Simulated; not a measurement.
# Y4S4Sb4, r2SCAN with spin-orbit coupling: a self-consistent calculation at fixed positions

Program: an electronic-structure code (development build), plane waves with its own PAW datasets. The cell is a known structure type with other elements put in, then strained and with its atoms displaced. It was generated, and needn't be a real material.

## Input

Lengths are in Å, energies in eV and positions fractional. Keys for the starting density, mixing and convergence are left out.

```yaml
crystal:
  lattice:
    - [6.491597, -0.000538, 0.041466]
    - [-0.000538, 6.494208, 0.057964]
    - [0.041466, 0.057964, 6.515478]
  atoms:
    - { symbol: "Y", position: [0.952384, 0.947631, 0.961184] }
    - { symbol: "Y", position: [0.512455, 0.981805, 0.509227] }
    - { symbol: "Y", position: [0.508952, 0.512775, 0.080287] }
    - { symbol: "Y", position: [0.017795, 0.471097, 0.56351] }
    - { symbol: S, position: [0.415015, 0.366286, 0.379676] }
    - { symbol: S, position: [0.094869, 0.595922, 0.893868] }
    - { symbol: S, position: [0.85578, 0.086644, 0.602262] }
    - { symbol: S, position: [0.630626, 0.935143, 0.151] }
    - { symbol: Sb, position: [0.663814, 0.652822, 0.648956] }
    - { symbol: Sb, position: [0.885721, 0.381908, 0.12561] }
    - { symbol: Sb, position: [0.135081, 0.839852, 0.356087] }
    - { symbol: Sb, position: [0.385073, 0.126109, 0.883369] }
kpoints:
  mp_grid: { grid: [3, 3, 3], shift: [0.5, 0.5, 0.0] }
magnetization:
  noncollinear: true
  spin_orbit: true
scf:
  occupations: { method: fermi_dirac }
hamiltonian:
  pseudopotentials: { kind: paw_fr }
  xc: r2scan
basis:
  ecutwfc: 500
```

## Result

- Free energy: -45001.8334 eV per cell, -3750.1528 eV per atom (its zero depends on the PAW datasets)
- Energy extrapolated to zero smearing: -45001.7589 eV per cell
- Valence electrons: 128
- k-points at the start of the run: 14
- Spin: spinor wavefunctions, with every site's spin moment under 0.01 μB

Electrons near each atom are the smooth valence density's integral over a sphere (radii in Å: Y 1.40, S 1.32, Sb 1.40). The spheres may overlap, only waves up to 11 Å⁻¹ are summed, and the values aren't ionic charges.

| Atom | Electrons |
|---|---|
| Y 1 | 9.14 |
| Y 2 | 9.41 |
| Y 3 | 9.26 |
| Y 4 | 9.18 |
| S 5 | 5.55 |
| S 6 | 5.64 |
| S 7 | 5.51 |
| S 8 | 5.56 |
| Sb 9 | 13.45 |
| Sb 10 | 13.37 |
| Sb 11 | 13.27 |
| Sb 12 | 13.24 |

Long-wave Fourier components of the smooth valence density, as its integral over the cell times exp(-iG·r), in electrons:

| h k l | d, Å | Re | Im |
|---|---|---|---|
| 0 0 1 | 6.514 | 1.55 | 0.09 |
| 0 1 0 | 6.493 | 0.13 | 5.14 |
| 1 0 0 | 6.491 | 0.95 | 6.57 |
| 0 1 1 | 4.640 | -2.41 | -10.4 |
| 1 0 1 | 4.628 | -2.72 | -5.84 |
| 1 -1 0 | 4.591 | -4.59 | -13.0 |
| 1 1 0 | 4.590 | -8.31 | -5.68 |
| 1 0 -1 | 4.569 | 5.13 | 7.26 |
| 0 1 -1 | 4.559 | -0.62 | -16.4 |
| 1 1 1 | 3.791 | 5.88 | -17.7 |
| 1 -1 -1 | 3.759 | 7.04 | -13.9 |
| 1 -1 1 | 3.747 | 5.09 | 5.54 |
| 1 1 -1 | 3.715 | 4.28 | 20.2 |
| 0 0 2 | 3.257 | 14.4 | -6.66 |

This state isn't known to be the ground state.
